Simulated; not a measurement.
# NaSe, HSE06: a self-consistent calculation at fixed positions

Program: an electronic-structure code (development build), plane waves with its own PAW datasets. The cell is a known structure type with other elements put in, then strained and with its atoms displaced. It was generated, and needn't be a real material.

## Input

Lengths are in Å, energies in eV and positions fractional. Keys for the starting density, mixing and convergence are left out.

```yaml
crystal:
  lattice:
    - [0.034262, 2.884711, 2.89441]
    - [2.895695, 0.004472, 2.9242]
    - [2.899402, 2.918209, 0.000764]
  atoms:
    - { symbol: Na, position: [0.982395, 0.991296, 0.984501] }
    - { symbol: Se, position: [0.518658, 0.495678, 0.486963] }
kpoints:
  mp_grid: { grid: [3, 3, 3], shift: [0, 0, 0] }
magnetization:
  spin_polarized: false
scf:
  occupations: { method: fermi_dirac, width: 0.0322 }
hamiltonian:
  pseudopotentials: { kind: paw }
  xc: hse06
basis:
  ecutwfc: 420
```

## Result

The hybrid ran on the mesh above. Its free energy and density were then corrected to a 5×5×5 mesh, by adding the change that a PBE run showed between the two meshes.

- Free energy: -6957.6243 eV per cell, -3478.8121 eV per atom (its zero depends on the PAW datasets)
- Valence electrons: 25
- k-points at the start of the run: 14
- Spin: not polarised

Electrons near each atom are the smooth valence density's integral over a sphere (radii in Å: Na 1.40, Se 1.40). The spheres may overlap, only waves up to 11 Å⁻¹ are summed, and the values aren't ionic charges.

| Atom | Electrons |
|---|---|
| Na 1 | 8.34 |
| Se 2 | 14.79 |

Long-wave Fourier components of the smooth valence density, as its integral over the cell times exp(-iG·r), in electrons:

| h k l | d, Å | Re | Im |
|---|---|---|---|
| 1 1 1 | 3.359 | -4.93 | 1.91 |
| 0 0 1 | 3.358 | -4.65 | -0.27 |
| 0 1 0 | 3.352 | -4.66 | 0.07 |
| 1 0 0 | 3.307 | -4.62 | 2.12 |
| 1 1 0 | 2.909 | 17.0 | 0.12 |
| 1 0 1 | 2.899 | 17.0 | 0.98 |
| 0 1 1 | 2.880 | 16.9 | 2.14 |
| 0 1 -1 | 2.064 | 13.4 | -0.67 |
| 1 2 1 | 2.058 | 13.1 | 1.85 |
| 1 1 2 | 2.057 | 13.0 | 2.50 |
| 2 1 1 | 2.043 | 12.9 | 0.98 |
| 1 0 -1 | 2.036 | 13.2 | -1.50 |
| 1 -1 0 | 2.030 | 13.2 | -0.83 |
| 1 2 0 | 1.760 | -2.05 | 1.46 |

This state isn't known to be the ground state.
